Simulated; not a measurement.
# In2Zr4, PBE: a self-consistent calculation at fixed positions

Program: an electronic-structure code (development build), plane waves with its own PAW datasets. The cell is a known structure type with other elements put in, then strained and with its atoms displaced. It was generated, and needn't be a real material.

## Input

Lengths are in Å, energies in eV and positions fractional. Keys for the starting density, mixing and convergence are left out.

```yaml
crystal:
  lattice:
    - [-0.025686, 0.004665, 5.636847]
    - [3.546531, -3.553513, 2.7997]
    - [3.559628, 3.540924, -2.831391]
  atoms:
    - { symbol: In, position: [0.257749, 0.981511, 0.992127] }
    - { symbol: In, position: [0.751477, 0.993192, 0.018835] }
    - { symbol: Zr, position: [0.674551, 0.490536, 0.809214] }
    - { symbol: Zr, position: [0.143195, 0.201197, 0.49581] }
    - { symbol: Zr, position: [0.340716, 0.494772, 0.181994] }
    - { symbol: Zr, position: [0.834357, 0.81024, 0.503132] }
kpoints:
  mp_grid: { grid: [4, 4, 4], shift: [0.5, 0.0, 0.0] }
magnetization:
  spin_polarized: false
scf:
  occupations: { method: fermi_dirac }
  lower_state_search: "off"
hamiltonian:
  pseudopotentials: { kind: paw }
  xc: pbe
basis:
  ecutwfc: 420
```

## Result

- Free energy: -27931.8489 eV per cell, -4655.3081 eV per atom (its zero depends on the PAW datasets)
- Energy extrapolated to zero smearing: -27931.7331 eV per cell
- Valence electrons: 74
- k-points at the start of the run: 32
- Spin: not polarised

Electrons near each atom are the smooth valence density's integral over a sphere (radii in Å: In 1.40, Zr 1.40). The spheres may overlap, only waves up to 11 Å⁻¹ are summed, and the values aren't ionic charges.

| Atom | Electrons |
|---|---|
| In 1 | 11.82 |
| In 2 | 11.82 |
| Zr 3 | 9.87 |
| Zr 4 | 9.87 |
| Zr 5 | 9.89 |
| Zr 6 | 9.90 |

Long-wave Fourier components of the smooth valence density, as its integral over the cell times exp(-iG·r), in electrons:

| h k l | d, Å | Re | Im |
|---|---|---|---|
| 0 1 0 | 5.031 | 8.83 | 0.62 |
| 0 0 1 | 5.013 | 9.76 | -0.59 |
| 1 0 -1 | 4.436 | -1.09 | -1.42 |
| 1 0 0 | 4.418 | 0.72 | 1.10 |
| 1 1 -1 | 4.411 | -1.13 | 0.51 |
| 1 1 0 | 4.397 | -0.95 | -0.34 |
| 0 1 1 | 3.553 | 6.88 | 0.55 |
| 0 1 -1 | 3.550 | 7.15 | 2.05 |
| 2 1 -1 | 2.818 | 7.09 | -0.54 |
| 1 -1 -1 | 2.781 | -18.7 | -0.12 |
| 1 -1 0 | 2.776 | 14.5 | 0.69 |
| 1 0 -2 | 2.774 | 13.1 | -0.81 |
| 1 1 -2 | 2.767 | -18.9 | 0.14 |
| 1 2 -1 | 2.763 | 15.7 | -0.01 |

This state isn't known to be the ground state.
